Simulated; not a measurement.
# Cr4F8, r2SCAN +U: a self-consistent calculation at fixed positions

Program: an electronic-structure code (development build), plane waves with its own PAW datasets. The cell matches entry 9009095 of the Crystallography Open Database, at 0.999 times its volume per atom.

## Input

Lengths are in Å, energies in eV and positions fractional. Keys for the starting density, mixing and convergence are left out.

```yaml
crystal:
  lattice:
    - [4.73018764, 0.0, 0.0]
    - [0.0, 9.432386, 0.0]
    - [-0.39662803, 0.0, 3.48113621]
  atoms:
    - { symbol: Cr, position: [0.0, 0.0, 0.0], spin: 3.0 }
    - { symbol: Cr, position: [0.0, 0.5, 0.0], spin: 3.0 }
    - { symbol: Cr, position: [0.5, 0.25, 0.5], spin: 3.0 }
    - { symbol: Cr, position: [0.5, 0.75, 0.5], spin: 3.0 }
    - { symbol: F, position: [0.297, 0.1485, 0.044] }
    - { symbol: F, position: [0.297, 0.6485, 0.044] }
    - { symbol: F, position: [0.203, 0.3985, 0.456] }
    - { symbol: F, position: [0.203, 0.8985, 0.456] }
    - { symbol: F, position: [0.703, 0.3515, 0.956] }
    - { symbol: F, position: [0.703, 0.8515, 0.956] }
    - { symbol: F, position: [0.797, 0.1015, 0.544] }
    - { symbol: F, position: [0.797, 0.6015, 0.544] }
kpoints:
  mp_grid: { grid: [4, 2, 5], shift: [0.0, 0.0, 0.0] }
magnetization:
  spin_polarized: true
scf:
  occupations: { method: gaussian, width: 0.1765 }
hamiltonian:
  pseudopotentials: { kind: paw }
  xc: r2scan
  hubbard:
    projectors: all-electron-ortho-atomic
    sites: [{ species: Cr, l: d, u_eff: 4.2 }]
basis:
  ecutwfc: 500
```

## Result

- Free energy: -20014.0140 eV per cell, -1667.8345 eV per atom (its zero depends on the PAW datasets)
- Energy extrapolated to zero smearing: -20014.0140 eV per cell
- Valence electrons: 112
- k-points at the start of the run: 22
- Spin: collinear
- Total spin moment of the cell: about 16.0 μB

Electrons near each atom are the smooth valence density's integral over a sphere (radii in Å: Cr 1.40, F 0.96). The spheres may overlap, only waves up to 11 Å⁻¹ are summed, and the values aren't ionic charges. The spin moments are the program's own, from other spheres that don't overlap.

| Atom | Electrons | Spin moment, μB |
|---|---|---|
| Cr 1 | 13.30 | 3.13 |
| Cr 2 | 13.30 | 3.13 |
| Cr 3 | 13.30 | 3.13 |
| Cr 4 | 13.30 | 3.13 |
| F 5 | 6.79 | 0.02 |
| F 6 | 6.79 | 0.02 |
| F 7 | 6.79 | 0.02 |
| F 8 | 6.79 | 0.02 |
| F 9 | 6.79 | 0.02 |
| F 10 | 6.79 | 0.02 |
| F 11 | 6.79 | 0.02 |
| F 12 | 6.79 | 0.02 |

Long-wave Fourier components of the smooth valence density, as its integral over the cell times exp(-iG·r), in electrons:

| h k l | d, Å | Re | Im |
|---|---|---|---|
| 1 2 0 | 3.329 | 43.4 | 0.00 |
| 1 -2 0 | 3.329 | 43.4 | 0.00 |
| 1 0 -1 | 2.962 | 36.1 | 0.00 |
| 0 2 1 | 2.801 | 23.9 | 0.00 |
| 0 2 -1 | 2.801 | 23.9 | 0.00 |
| 1 0 1 | 2.657 | 12.4 | 0.00 |
| 1 2 -1 | 2.509 | -37.6 | 0.00 |
| 1 -2 -1 | 2.509 | 37.6 | 0.00 |
| 0 4 0 | 2.358 | 0.46 | 0.00 |
| 2 0 0 | 2.350 | 0.45 | 0.00 |
| 1 2 1 | 2.315 | -29.9 | 0.00 |
| 1 -2 1 | 2.315 | 29.9 | 0.00 |
| 1 4 0 | 2.108 | 18.3 | 0.00 |
| 1 -4 0 | 2.108 | -18.3 | 0.00 |

This state isn't known to be the ground state.
